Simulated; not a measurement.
# Ni2LaSi2, PBE +U: a self-consistent calculation at fixed positions

Program: an electronic-structure code (development build), plane waves with its own PAW datasets. The cell is a known structure type with other elements put in, then strained and with its atoms displaced. It was generated, and needn't be a real material.

## Input

Lengths are in Å, energies in eV and positions fractional. Keys for the starting density, mixing and convergence are left out.

```yaml
crystal:
  lattice:
    - [0.083736, 3.892425, -0.041193]
    - [4.140126, 0.083736, 0.059466]
    - [2.041356, 2.036969, -4.983744]
  atoms:
    - { symbol: Ni, position: [0.765258, 0.243699, 0.502093], spin: 2, spin_axis: [0.38834, -0.52863, -0.75481] }
    - { symbol: Ni, position: [0.224249, 0.781958, 0.518795], spin: 2, spin_axis: [0.95126, -0.00902, -0.30827] }
    - { symbol: La, position: [0.014007, 0.035614, 0.970885] }
    - { symbol: Si, position: [0.414953, 0.358493, 0.279563] }
    - { symbol: Si, position: [0.695459, 0.633148, 0.739034] }
kpoints:
  mp_grid: { grid: [5, 5, 4], shift: [0.5, 0.0, 0.0] }
magnetization:
  noncollinear: true
  spin_orbit: false
scf:
  occupations: { method: fermi_dirac, width: 0.0474 }
hamiltonian:
  pseudopotentials: { kind: paw }
  xc: pbe
  hubbard:
    projectors: all-electron-ortho-atomic
    sites: [{ species: Ni, l: d, u_eff: 5.42 }]
basis:
  ecutwfc: 420
```

## Result

- Free energy: -19198.8056 eV per cell, -3839.7611 eV per atom (its zero depends on the PAW datasets)
- Energy extrapolated to zero smearing: -19198.7927 eV per cell
- Valence electrons: 55
- k-points at the start of the run: 100
- Spin: spinor wavefunctions, with every site's spin moment under 0.01 μB

Electrons near each atom are the smooth valence density's integral over a sphere (radii in Å: Ni 1.38, La 1.40, Si 1.40). The spheres may overlap, only waves up to 11 Å⁻¹ are summed, and the values aren't ionic charges.

| Atom | Electrons |
|---|---|
| Ni 1 | 18.13 |
| Ni 2 | 18.22 |
| La 3 | 8.31 |
| Si 4 | 3.68 |
| Si 5 | 4.00 |

Eigenvalues of the Hubbard occupation matrices (spin and orbital together):

- Ni 1 3d: 0.89 0.89 0.90 0.90 0.91 0.91 0.91 0.91 0.92 0.92
- Ni 2 3d: 0.88 0.88 0.91 0.91 0.91 0.91 0.92 0.92 0.93 0.93

Long-wave Fourier components of the smooth valence density, as its integral over the cell times exp(-iG·r), in electrons:

| h k l | d, Å | Re | Im |
|---|---|---|---|
| 0 0 1 | 4.990 | -25.7 | 3.52 |
| 0 1 0 | 3.861 | 6.80 | -1.66 |
| 0 1 1 | 3.782 | -1.97 | 0.58 |
| 1 0 1 | 3.650 | 0.95 | 1.54 |
| 1 0 0 | 3.598 | 7.15 | 0.43 |
| 1 1 1 | 2.895 | -21.3 | 1.80 |
| 1 -1 0 | 2.776 | -20.5 | -3.16 |
| 0 1 -1 | 2.630 | 2.26 | -1.10 |
| 0 1 2 | 2.556 | 9.36 | -0.87 |
| 1 0 2 | 2.555 | 4.20 | 0.24 |
| 1 1 0 | 2.509 | 27.3 | -1.91 |
| 1 0 -1 | 2.502 | -0.98 | -1.48 |
| 1 1 2 | 2.499 | 27.0 | -4.18 |
| 0 0 2 | 2.495 | 25.8 | -2.13 |

This state isn't known to be the ground state.
